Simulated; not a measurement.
# GeAg2S4Ba, r2SCAN: a self-consistent calculation at fixed positions

Program: an electronic-structure code (development build), plane waves with its own PAW datasets. The cell matches entry 7209358 of the Crystallography Open Database, at 0.975 times its volume per atom.

## Input

Lengths are in Å, energies in eV and positions fractional. Keys for the starting density, mixing and convergence are left out.

```yaml
crystal:
  lattice:
    - [-3.385207, 3.385207, 3.974693]
    - [3.385207, -3.385207, 3.974693]
    - [3.385207, 3.385207, -3.974693]
  atoms:
    - { symbol: Ge, position: [0.5, 0.5, 0.0] }
    - { symbol: Ag, position: [0.75, 0.25, 0.5] }
    - { symbol: Ag, position: [0.25, 0.75, 0.5] }
    - { symbol: S, position: [0.5323, 0.5323, 0.3766] }
    - { symbol: S, position: [0.4677, 0.8443, 0.0] }
    - { symbol: S, position: [0.1557, 0.1557, 0.6234] }
    - { symbol: S, position: [0.8443, 0.4677, 0.0] }
    - { symbol: Ba, position: [0.0, 0.0, 0.0] }
kpoints:
  mp_grid: { grid: [4, 4, 4], shift: [0.5, 0.5, 0.5] }
magnetization:
  spin_polarized: false
scf:
  occupations: { method: cold, width: 0.0211 }
  lower_state_search: "off"
hamiltonian:
  pseudopotentials: { kind: paw }
  xc: r2scan
basis:
  ecutwfc: 500
```

## Result

- Free energy: -29105.9100 eV per cell, -3638.2388 eV per atom (its zero depends on the PAW datasets)
- Energy extrapolated to zero smearing: -29105.9100 eV per cell
- Valence electrons: 86
- k-points at the start of the run: 11
- Spin: not polarised

Electrons near each atom are the smooth valence density's integral over a sphere (radii in Å: Ge 1.40, Ag 1.40, S 1.32, Ba 1.40). The spheres may overlap, only waves up to 11 Å⁻¹ are summed, and the values aren't ionic charges.

| Atom | Electrons |
|---|---|
| Ge 1 | 13.50 |
| Ag 2 | 18.04 |
| Ag 3 | 18.04 |
| S 4 | 5.46 |
| S 5 | 5.46 |
| S 6 | 5.46 |
| S 7 | 5.46 |
| Ba 8 | 7.33 |

Long-wave Fourier components of the smooth valence density, as its integral over the cell times exp(-iG·r), in electrons:

| h k l | d, Å | Re | Im |
|---|---|---|---|
| 0 1 0 | 5.154 | -9.26 | 0.00 |
| 0 1 -1 | 5.154 | -9.26 | 0.00 |
| 1 0 0 | 5.154 | -9.26 | 0.00 |
| 1 0 -1 | 5.154 | -9.26 | 0.00 |
| 0 0 1 | 4.787 | -11.6 | 0.00 |
| 1 -1 0 | 4.787 | -11.6 | 0.00 |
| 1 1 -1 | 3.975 | -19.4 | 0.00 |
| 1 -1 1 | 3.385 | 32.6 | 0.00 |
| 1 -1 -1 | 3.385 | 32.6 | 0.00 |
| 0 2 -1 | 3.058 | 38.2 | 8.70 |
| 1 1 0 | 3.058 | 38.2 | -8.70 |
| 1 1 -2 | 3.058 | 38.2 | -8.70 |
| 2 0 -1 | 3.058 | 38.2 | 8.70 |
| 0 1 1 | 2.829 | -4.77 | 5.25 |

This state isn't known to be the ground state.
